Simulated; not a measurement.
# Ni2Fe2S4, a composed functional: a self-consistent calculation at fixed positions

Program: an electronic-structure code (development build), plane waves with its own PAW datasets. The cell is a known structure type with other elements put in, at an estimated volume. It was generated, and needn't be a real material.

## Input

Lengths are in Å, energies in eV and positions fractional. Keys for the starting density, mixing and convergence are left out.

```yaml
crystal:
  lattice:
    - [0.0, 5.237809, 0.0]
    - [5.237809, 0.0, 0.0]
    - [2.618905, 2.618905, -5.161059]
  atoms:
    - { symbol: Ni, position: [0.0, 0.0, 0.0] }
    - { symbol: Ni, position: [0.75, 0.25, 0.5] }
    - { symbol: Fe, position: [0.5, 0.5, 0.0] }
    - { symbol: Fe, position: [0.25, 0.75, 0.5] }
    - { symbol: S, position: [0.375, 0.3824, 0.75] }
    - { symbol: S, position: [0.6176, 0.125, 0.25] }
    - { symbol: S, position: [0.875, 0.8676, 0.75] }
    - { symbol: S, position: [0.1324, 0.625, 0.25] }
kpoints:
  mp_grid: { grid: [4, 4, 4], shift: [0.0, 0.0, 0.5] }
magnetization:
  spin_polarized: false
scf:
  occupations: { method: fermi_dirac, width: 0.03 }
  lower_state_search: "off"
hamiltonian:
  pseudopotentials: { kind: paw }
  xc: { exchange: { rpw86: 0.58, slater: 0.42 }, correlation: vwn5 }
basis:
  ecutwfc: 420
```

## Result

- Free energy: -24292.5191 eV per cell, -3036.5649 eV per atom (its zero depends on the PAW datasets)
- Energy extrapolated to zero smearing: -24292.5060 eV per cell
- Valence electrons: 92
- k-points at the start of the run: 11
- Spin: not polarised

Electrons near each atom are the smooth valence density's integral over a sphere (radii in Å: Ni 1.38, Fe 1.40, S 1.32). The spheres may overlap, only waves up to 11 Å⁻¹ are summed, and the values aren't ionic charges.

| Atom | Electrons |
|---|---|
| Ni 1 | 17.71 |
| Ni 2 | 17.71 |
| Fe 3 | 15.94 |
| Fe 4 | 15.94 |
| S 5 | 5.52 |
| S 6 | 5.52 |
| S 7 | 5.52 |
| S 8 | 5.52 |

Long-wave Fourier components of the smooth valence density, as its integral over the cell times exp(-iG·r), in electrons:

| h k l | d, Å | Re | Im |
|---|---|---|---|
| 0 1 0 | 4.671 | 1.84 | -1.84 |
| 0 1 1 | 4.671 | 1.84 | 1.84 |
| 1 0 0 | 4.671 | 1.84 | 1.84 |
| 1 0 1 | 4.671 | 1.84 | -1.84 |
| 1 1 0 | 3.009 | 50.1 | 10.5 |
| 1 1 2 | 3.009 | 50.1 | -10.5 |
| 1 -1 1 | 3.009 | 50.1 | 10.5 |
| 1 -1 -1 | 3.009 | 50.1 | -10.5 |
| 0 1 2 | 2.876 | 2.34 | -2.34 |
| 0 1 -1 | 2.876 | 2.34 | 2.34 |
| 1 0 2 | 2.876 | 2.34 | 2.34 |
| 1 0 -1 | 2.876 | 2.34 | -2.34 |
| 0 2 1 | 2.619 | 38.4 | 0.00 |
| 2 0 1 | 2.619 | 38.4 | 0.00 |

This state isn't known to be the ground state.
